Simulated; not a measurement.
# Gd2Mo2C3, PBE with spin-orbit coupling: a self-consistent calculation at fixed positions

Program: an electronic-structure code (development build), plane waves with its own PAW datasets. The cell is strained, with displaced atoms. It was generated, and needn't be a real material.

## Input

Lengths are in Å, energies in eV and positions fractional. Keys for the starting density, mixing and convergence are left out.

```yaml
crystal:
  lattice:
    - [0.0162, 3.41098, 0.005272]
    - [6.000672, -1.676854, -0.015346]
    - [2.298477, 0.002587, -5.314637]
  atoms:
    - { symbol: Gd, position: [0.392616, 0.782937, 0.819929], spin: 7, spin_axis: [0.39695, 0.00045, -0.91784] }
    - { symbol: Gd, position: [0.602406, 0.213769, 0.183321], spin: 7, spin_axis: [0.39695, 0.00045, -0.91784] }
    - { symbol: Mo, position: [0.162131, 0.309745, 0.676474], spin: 2, spin_axis: [0.39695, 0.00045, -0.91784] }
    - { symbol: Mo, position: [0.845256, 0.690237, 0.32893], spin: 2, spin_axis: [0.39695, 0.00045, -0.91784] }
    - { symbol: C, position: [0.251811, 0.502386, 0.26733] }
    - { symbol: C, position: [0.750841, 0.500816, 0.733504] }
    - { symbol: C, position: [0.003308, 0.997892, 0.999773] }
kpoints:
  mp_grid: { grid: [6, 3, 4], shift: [0.0, 0.5, 0.0] }
magnetization:
  noncollinear: true
  spin_orbit: true
scf:
  occupations: { method: fermi_dirac }
hamiltonian:
  pseudopotentials: { kind: paw_fr }
  xc: pbe
basis:
  ecutwfc: 420
```

## Result

- Free energy: -29354.0631 eV per cell, -4193.4376 eV per atom (its zero depends on the PAW datasets)
- Energy extrapolated to zero smearing: -29354.0137 eV per cell
- Valence electrons: 76
- k-points at the start of the run: 72
- Spin: spinor wavefunctions
- Total spin moment of the cell: about (13.8, -1.2, -0.7) μB

Electrons near each atom are the smooth valence density's integral over a sphere (radii in Å: Gd 1.40, Mo 1.40, C 1.06). The spheres may overlap, only waves up to 11 Å⁻¹ are summed, and the values aren't ionic charges. The spin moments are the program's own, under a smooth weight round each atom that overlaps its neighbours', so an atom can show some of a neighbour's spin and they needn't add up to the total.

| Atom | Electrons | Spin moment (x, y, z), μB |
|---|---|---|
| Gd 1 | 15.83 | 6.59, -0.57, -0.31 |
| Gd 2 | 15.81 | 6.59, -0.58, -0.31 |
| Mo 3 | 12.90 | -0.05, 0.01, 0.00 |
| Mo 4 | 12.92 | -0.05, 0.01, 0.00 |
| C 5 | 3.83 | 0.01, 0.00, 0.00 |
| C 6 | 3.84 | 0.01, 0.00, 0.00 |
| C 7 | 3.85 | 0.01, 0.00, 0.00 |

Long-wave Fourier components of the smooth valence density, as its integral over the cell times exp(-iG·r), in electrons:

| h k l | d, Å | Re | Im |
|---|---|---|---|
| 0 1 0 | 5.510 | -5.50 | 0.18 |
| 0 0 1 | 5.310 | 4.55 | 0.06 |
| 0 1 1 | 4.930 | 3.18 | -0.33 |
| 1 0 0 | 3.268 | -5.93 | -0.55 |
| 1 -1 0 | 3.249 | -4.80 | -0.41 |
| 0 1 -1 | 3.233 | 13.9 | 0.29 |
| 0 2 1 | 2.979 | -18.0 | -0.02 |
| 1 0 1 | 2.938 | 9.73 | -0.27 |
| 1 -1 -1 | 2.933 | 9.83 | -0.06 |
| 0 1 2 | 2.883 | -18.9 | 0.42 |
| 0 2 0 | 2.755 | -21.2 | -0.39 |
| 0 0 2 | 2.655 | -21.7 | 0.54 |
| 1 0 -1 | 2.650 | -23.6 | -0.41 |
| 1 -1 1 | 2.634 | -23.7 | 0.55 |

This state isn't known to be the ground state.
